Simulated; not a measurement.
# CdMoF6, r2SCAN with spin-orbit coupling: a self-consistent calculation at fixed positions

Program: an electronic-structure code (development build), plane waves with its own PAW datasets. The cell is a known structure type with other elements put in, at an estimated volume. It was generated, and needn't be a real material.

## Input

Lengths are in Å, energies in eV and positions fractional. Keys for the starting density, mixing and convergence are left out.

```yaml
crystal:
  lattice:
    - [2.601556, 4.506027, 0.0]
    - [-2.601556, 4.506027, 0.0]
    - [0.0, -3.004018, 4.749278]
  atoms:
    - { symbol: Cd, position: [0.5, 0.5, 0.5] }
    - { symbol: Mo, position: [0.0, 0.0, 0.0] }
    - { symbol: F, position: [0.22, 0.63, 0.775] }
    - { symbol: F, position: [0.925, 0.22, 0.775] }
    - { symbol: F, position: [0.63, 0.925, 0.775] }
    - { symbol: F, position: [0.78, 0.37, 0.225] }
    - { symbol: F, position: [0.075, 0.78, 0.225] }
    - { symbol: F, position: [0.37, 0.075, 0.225] }
kpoints:
  mp_grid: { grid: [4, 4, 4], shift: [0.0, 0.0, 0.5] }
magnetization:
  noncollinear: true
  spin_orbit: true
scf:
  occupations: { method: fermi_dirac, width: 0.0409 }
hamiltonian:
  pseudopotentials: { kind: paw_fr }
  xc: r2scan
basis:
  ecutwfc: 500
```

## Result

- Free energy: -18082.0327 eV per cell, -2260.2541 eV per atom (its zero depends on the PAW datasets)
- Energy extrapolated to zero smearing: -18081.9937 eV per cell
- Valence electrons: 76
- k-points at the start of the run: 64 (the crystal's symmetry wasn't imposed)
- Spin: spinor wavefunctions, with every site's spin moment under 0.01 μB

Electrons near each atom are the smooth valence density's integral over a sphere (radii in Å: Cd 1.40, Mo 1.40, F 0.96). The spheres may overlap, only waves up to 11 Å⁻¹ are summed, and the values aren't ionic charges.

| Atom | Electrons |
|---|---|
| Cd 1 | 18.54 |
| Mo 2 | 14.04 |
| F 3 | 6.80 |
| F 4 | 6.80 |
| F 5 | 6.80 |
| F 6 | 6.80 |
| F 7 | 6.80 |
| F 8 | 6.80 |

Long-wave Fourier components of the smooth valence density, as its integral over the cell times exp(-iG·r), in electrons:

| h k l | d, Å | Re | Im |
|---|---|---|---|
| 0 0 1 | 4.749 | -0.11 | 0.00 |
| 0 1 0 | 4.296 | -1.20 | 0.00 |
| 1 0 0 | 4.296 | -1.20 | 0.00 |
| 1 1 -1 | 4.296 | -1.20 | 0.00 |
| 0 1 -1 | 3.808 | 27.5 | 0.00 |
| 1 0 -1 | 3.808 | 27.5 | 0.00 |
| 1 1 0 | 3.808 | 27.5 | 0.00 |
| 0 1 1 | 2.794 | 18.4 | 0.00 |
| 1 0 1 | 2.794 | 18.4 | 0.00 |
| 1 1 -2 | 2.794 | 18.4 | 0.00 |
| 1 -1 0 | 2.602 | 4.56 | 0.00 |
| 1 2 -1 | 2.602 | 4.56 | 0.00 |
| 2 1 -1 | 2.602 | 4.56 | 0.00 |
| 0 1 -2 | 2.408 | -8.48 | 0.00 |

A later search on this cell and these settings reached a state 122 meV per atom lower, so the state above isn't the ground state.
